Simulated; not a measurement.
# F6SiBa, PBE: a self-consistent calculation at fixed positions

Program: an electronic-structure code (development build), plane waves with its own PAW datasets. The cell is strained, with displaced atoms. It was generated, and needn't be a real material.

## Input

Lengths are in Å, energies in eV and positions fractional. Keys for the starting density, mixing and convergence are left out.

```yaml
crystal:
  lattice:
    - [3.613437, 2.103323, 2.373263]
    - [-3.600971, 2.111911, 2.346478]
    - [0.013671, -4.190888, 2.338273]
  atoms:
    - { symbol: F, position: [0.248835, 0.917603, 0.239182] }
    - { symbol: F, position: [0.250193, 0.267096, 0.917734] }
    - { symbol: F, position: [0.940548, 0.247064, 0.253681] }
    - { symbol: F, position: [0.715312, 0.063036, 0.756437] }
    - { symbol: F, position: [0.079383, 0.756885, 0.734106] }
    - { symbol: F, position: [0.733113, 0.727109, 0.090882] }
    - { symbol: Si, position: [0.987498, 0.999083, 0.007633] }
    - { symbol: Ba, position: [0.502487, 0.5177, 0.474062] }
kpoints:
  mp_grid: { grid: [4, 4, 4], shift: [0.5, 0.0, 0.0] }
magnetization:
  spin_polarized: false
scf:
  occupations: { method: fermi_dirac }
  lower_state_search: "off"
hamiltonian:
  pseudopotentials: { kind: paw }
  xc: pbe
basis:
  ecutwfc: 420
```

## Result

- Free energy: -11446.6343 eV per cell, -1430.8293 eV per atom (its zero depends on the PAW datasets)
- Energy extrapolated to zero smearing: -11446.6343 eV per cell
- Valence electrons: 56
- k-points at the start of the run: 32
- Spin: not polarised

Electrons near each atom are the smooth valence density's integral over a sphere (radii in Å: F 0.96, Si 1.40, Ba 1.40). The spheres may overlap, only waves up to 11 Å⁻¹ are summed, and the values aren't ionic charges.

| Atom | Electrons |
|---|---|
| F 1 | 6.81 |
| F 2 | 6.75 |
| F 3 | 6.85 |
| F 4 | 6.77 |
| F 5 | 6.77 |
| F 6 | 6.77 |
| Si 7 | 7.16 |
| Ba 8 | 7.32 |

Long-wave Fourier components of the smooth valence density, as the integral over the cell of the density times exp(-iG·r), in electrons:

| h k l | d, Å | Re | Im |
|---|---|---|---|
| 1 0 0 | 4.704 | 5.51 | -0.72 |
| 0 0 1 | 4.683 | 6.94 | -1.34 |
| 0 1 0 | 4.679 | 6.26 | 1.34 |
| 0 1 -1 | 3.633 | 5.52 | -2.37 |
| 1 0 -1 | 3.625 | 5.17 | 0.50 |
| 1 -1 0 | 3.607 | 6.73 | 0.83 |
| 1 1 0 | 3.088 | 2.31 | -0.88 |
| 1 0 1 | 3.079 | 2.72 | -0.84 |
| 0 1 1 | 3.061 | 3.26 | 0.19 |
| 1 1 -1 | 2.883 | 8.95 | 0.83 |
| 1 -1 1 | 2.867 | 7.07 | -1.46 |
| 1 -1 -1 | 2.849 | 6.21 | 2.09 |
| 1 1 1 | 2.353 | -27.4 | -1.77 |
| 2 0 0 | 2.352 | -9.96 | -3.77 |

This state isn't known to be the ground state.
